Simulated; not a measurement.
# SnMnF6, PBE: a self-consistent calculation at fixed positions

Program: an electronic-structure code (development build), plane waves with its own PAW datasets. The cell matches entry 1537431 of the Crystallography Open Database, at 1.032 times its volume per atom.

## Input

Lengths are in Å, energies in eV and positions fractional. Keys for the starting density, mixing and convergence are left out.

```yaml
crystal:
  lattice:
    - [2.733175, 4.733991, 0.0]
    - [-2.733175, 4.733991, 0.0]
    - [0.0, -3.155994, 4.76108]
  atoms:
    - { symbol: Sn, position: [0.0, 0.0, 0.0] }
    - { symbol: Mn, position: [0.5, 0.5, 0.5] }
    - { symbol: F, position: [0.421, 0.809, 0.249] }
    - { symbol: F, position: [0.019, 0.421, 0.249] }
    - { symbol: F, position: [0.809, 0.019, 0.249] }
    - { symbol: F, position: [0.579, 0.191, 0.751] }
    - { symbol: F, position: [0.981, 0.579, 0.751] }
    - { symbol: F, position: [0.191, 0.981, 0.751] }
kpoints:
  mp_grid: { grid: [4, 4, 4], shift: [0.0, 0.0, 0.0] }
magnetization:
  spin_polarized: true
  magnetic_field: -10.29
scf:
  occupations: { method: gaussian, width: 0.0304 }
hamiltonian:
  pseudopotentials: { kind: paw }
  xc: pbe
basis:
  ecutwfc: 420
```

## Result

- Free energy: -14774.0953 eV per cell, -1846.7619 eV per atom (its zero depends on the PAW datasets)
- Energy extrapolated to zero smearing: -14774.0953 eV per cell
- Valence electrons: 71
- k-points at the start of the run: 36 (the crystal's symmetry wasn't imposed)
- Spin: collinear
- Total spin moment of the cell: about -5.0 μB

Electrons near each atom are the smooth valence density's integral over a sphere (radii in Å: Sn 1.40, Mn 1.40, F 0.96). The spheres may overlap, only waves up to 11 Å⁻¹ are summed, and the values aren't ionic charges. The spin moments are the program's own, from other spheres that don't overlap.

| Atom | Electrons | Spin moment, μB |
|---|---|---|
| Sn 1 | 12.34 | 0.00 |
| Mn 2 | 13.30 | -4.53 |
| F 3 | 6.66 | -0.02 |
| F 4 | 6.66 | -0.02 |
| F 5 | 6.66 | -0.02 |
| F 6 | 6.66 | -0.02 |
| F 7 | 6.66 | -0.02 |
| F 8 | 6.66 | -0.02 |

Long-wave Fourier components of the smooth valence density, as its integral over the cell times exp(-iG·r), in electrons:

| h k l | d, Å | Re | Im |
|---|---|---|---|
| 0 0 1 | 4.761 | -1.52 | 0.00 |
| 0 1 0 | 4.494 | 4.24 | 0.00 |
| 1 0 0 | 4.494 | 4.24 | 0.00 |
| 1 1 -1 | 4.494 | 4.24 | 0.00 |
| 0 1 -1 | 3.946 | 17.0 | 0.00 |
| 1 0 -1 | 3.946 | 17.0 | 0.00 |
| 1 1 0 | 3.946 | 17.0 | 0.00 |
| 0 1 1 | 2.851 | 21.2 | 0.00 |
| 1 0 1 | 2.851 | 21.2 | 0.00 |
| 1 1 -2 | 2.851 | 21.2 | 0.00 |
| 1 -1 0 | 2.733 | 3.33 | 0.00 |
| 1 2 -1 | 2.733 | 3.33 | 0.00 |
| 2 1 -1 | 2.733 | 3.33 | 0.00 |
| 0 1 -2 | 2.446 | -7.03 | 0.00 |

This state isn't known to be the ground state.
